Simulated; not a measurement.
# NaAl3, r2SCAN: a self-consistent calculation at fixed positions

Program: an electronic-structure code (development build), plane waves with its own PAW datasets. The cell is a known structure type with other elements put in, then strained and with its atoms displaced. It was generated, and needn't be a real material.

## Input

Lengths are in Å, energies in eV and positions fractional. Keys for the starting density, mixing and convergence are left out.

```yaml
crystal:
  lattice:
    - [4.220549, 0.019482, -0.009718]
    - [0.019482, 4.129673, -0.098369]
    - [-0.009718, -0.098369, 4.2159]
  atoms:
    - { symbol: Na, position: [0.039809, 0.031051, 0.98329] }
    - { symbol: Al, position: [0.929416, 0.474576, 0.533822] }
    - { symbol: Al, position: [0.537009, 0.042457, 0.465075] }
    - { symbol: Al, position: [0.481679, 0.463851, 0.018876] }
kpoints:
  mp_grid: { grid: [4, 4, 4], shift: [0.0, 0.0, 0.0] }
magnetization:
  spin_polarized: false
scf:
  occupations: { method: fermi_dirac }
  lower_state_search: "off"
hamiltonian:
  pseudopotentials: { kind: paw }
  xc: r2scan
basis:
  ecutwfc: 500
```

## Result

- Free energy: -3108.2865 eV per cell, -777.0716 eV per atom (its zero depends on the PAW datasets)
- Energy extrapolated to zero smearing: -3108.2523 eV per cell
- Valence electrons: 18
- k-points at the start of the run: 36
- Spin: not polarised

Electrons near each atom are the smooth valence density's integral over a sphere (radii in Å: Na 1.40, Al 1.40). The spheres may overlap, only waves up to 11 Å⁻¹ are summed, and the values aren't ionic charges.

| Atom | Electrons |
|---|---|
| Na 1 | 8.59 |
| Al 2 | 2.04 |
| Al 3 | 2.08 |
| Al 4 | 2.01 |

Long-wave Fourier components of the smooth valence density, as its integral over the cell times exp(-iG·r), in electrons:

| h k l | d, Å | Re | Im |
|---|---|---|---|
| 1 0 0 | 4.220 | 5.86 | -1.11 |
| 0 0 1 | 4.212 | 6.21 | 0.61 |
| 0 1 0 | 4.126 | 6.06 | -2.31 |
| 0 1 -1 | 3.020 | 5.94 | -1.68 |
| 1 0 -1 | 2.988 | 5.84 | -2.97 |
| 1 0 1 | 2.975 | 6.10 | -1.09 |
| 1 1 0 | 2.964 | 5.67 | -2.70 |
| 1 -1 0 | 2.937 | 6.14 | -0.59 |
| 0 1 1 | 2.881 | 6.12 | -0.61 |
| 1 1 -1 | 2.467 | 5.24 | -3.12 |
| 1 -1 1 | 2.445 | 6.17 | 0.29 |
| 1 1 1 | 2.383 | 5.60 | -1.97 |
| 1 -1 -1 | 2.375 | 5.95 | -0.97 |
| 2 0 0 | 2.110 | 4.51 | -2.75 |

This state isn't known to be the ground state.
